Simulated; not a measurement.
# K8Se7AlAu8, r2SCAN: a self-consistent calculation at fixed positions

Program: an electronic-structure code (development build), plane waves with its own PAW datasets. The cell is a crystal's, with a point defect. It was generated, and needn't be a real material. It carries a charge of -1 e.

## Input

Lengths are in Å, energies in eV and positions fractional. Keys for the starting density, mixing and convergence are left out.

```yaml
crystal:
  lattice:
    - [9.524552, 4.346985, 0.016436]
    - [6.339899, -8.670414, 0.193286]
    - [-0.058087, 0.112541, -6.513968]
  atoms:
    - { symbol: K, position: [0.190913, 0.23202, 0.765595] }
    - { symbol: K, position: [0.180702, 0.719098, 0.733622] }
    - { symbol: K, position: [0.692292, 0.47553, 0.750389] }
    - { symbol: K, position: [0.691046, 0.989843, 0.742215] }
    - { symbol: K, position: [0.330051, 0.020914, 0.284145] }
    - { symbol: K, position: [0.315592, 0.536827, 0.246776] }
    - { symbol: K, position: [0.815329, 0.266425, 0.268933] }
    - { symbol: K, position: [0.792092, 0.790735, 0.273047] }
    - { symbol: Se, position: [0.406255, 0.398592, 0.736557] }
    - { symbol: Se, position: [0.405913, 0.906686, 0.734676] }
    - { symbol: Al, position: [0.914684, 0.161546, 0.706861] }
    - { symbol: Se, position: [0.869453, 0.676084, 0.749727] }
    - { symbol: Se, position: [0.103148, 0.326933, 0.253066] }
    - { symbol: Se, position: [0.104843, 0.856922, 0.245778] }
    - { symbol: Se, position: [0.599664, 0.09644, 0.272454] }
    - { symbol: Se, position: [0.612007, 0.586048, 0.278486] }
    - { symbol: Au, position: [0.991073, 0.01739, 0.981309] }
    - { symbol: Au, position: [0.01157, 0.484883, 0.988296] }
    - { symbol: Au, position: [0.500586, 0.257732, 0.966781] }
    - { symbol: Au, position: [0.499052, 0.752076, 0.996208] }
    - { symbol: Au, position: [0.014683, 0.000423, 0.46477] }
    - { symbol: Au, position: [0.013672, 0.481862, 0.470896] }
    - { symbol: Au, position: [0.516053, 0.265381, 0.497938] }
    - { symbol: Au, position: [0.490722, 0.742905, 0.491658] }
kpoints:
  mp_grid: { grid: [2, 2, 3], shift: [0.0, 0.5, 0.0] }
magnetization:
  spin_polarized: false
scf:
  occupations: { method: fermi_dirac, width: 0.0268 }
  lower_state_search: "off"
hamiltonian:
  pseudopotentials: { kind: paw }
  xc: r2scan
total_charge: -1
basis:
  ecutwfc: 500
```

## Result

- Free energy: -156540.3731 eV per cell, -6522.5155 eV per atom (its zero depends on the PAW datasets)
- Energy extrapolated to zero smearing: -156540.3726 eV per cell
- Valence electrons: 340
- k-points at the start of the run: 6
- Spin: not polarised

Electrons near each atom are the smooth valence density's integral over a sphere (radii in Å: K 1.40, Se 1.40, Al 1.40, Au 1.40). The spheres may overlap, only waves up to 11 Å⁻¹ are summed, and the values aren't ionic charges.

| Atom | Electrons |
|---|---|
| K 1 | 7.85 |
| K 2 | 7.81 |
| K 3 | 7.86 |
| K 4 | 7.83 |
| K 5 | 7.86 |
| K 6 | 7.82 |
| K 7 | 7.87 |
| K 8 | 7.83 |
| Se 9 | 15.57 |
| Se 10 | 15.21 |
| Al 11 | 2.22 |
| Se 12 | 14.93 |
| Se 13 | 15.35 |
| Se 14 | 15.52 |
| Se 15 | 15.21 |
| Se 16 | 15.19 |
| Au 17 | 17.91 |
| Au 18 | 17.75 |
| Au 19 | 17.95 |
| Au 20 | 17.80 |
| Au 21 | 18.24 |
| Au 22 | 17.95 |
| Au 23 | 18.16 |
| Au 24 | 18.06 |

Long-wave Fourier components of the smooth valence density, as the integral over the cell of the density times exp(-iG·r), in electrons:

| h k l | d, Å | Re | Im |
|---|---|---|---|
| 0 1 0 | 10.514 | -5.37 | 2.49 |
| 1 0 0 | 10.254 | -13.7 | -5.95 |
| 1 1 0 | 8.217 | -5.82 | -2.07 |
| 1 -1 0 | 6.696 | 6.19 | -4.60 |
| 0 0 1 | 6.511 | -11.4 | -12.8 |
| 0 1 -1 | 5.630 | 8.04 | 6.72 |
| 1 0 1 | 5.509 | 10.3 | -17.4 |
| 1 0 -1 | 5.484 | 2.20 | 15.9 |
| 0 1 1 | 5.445 | -7.75 | -10.2 |
| 0 2 0 | 5.257 | 0.44 | 18.5 |
| 1 1 -1 | 5.167 | 7.01 | 15.1 |
| 2 0 0 | 5.127 | 112 | -19.7 |
| 1 2 0 | 5.116 | 113 | 8.69 |
| 1 1 1 | 5.042 | -14.3 | -11.5 |

This state isn't known to be the ground state.
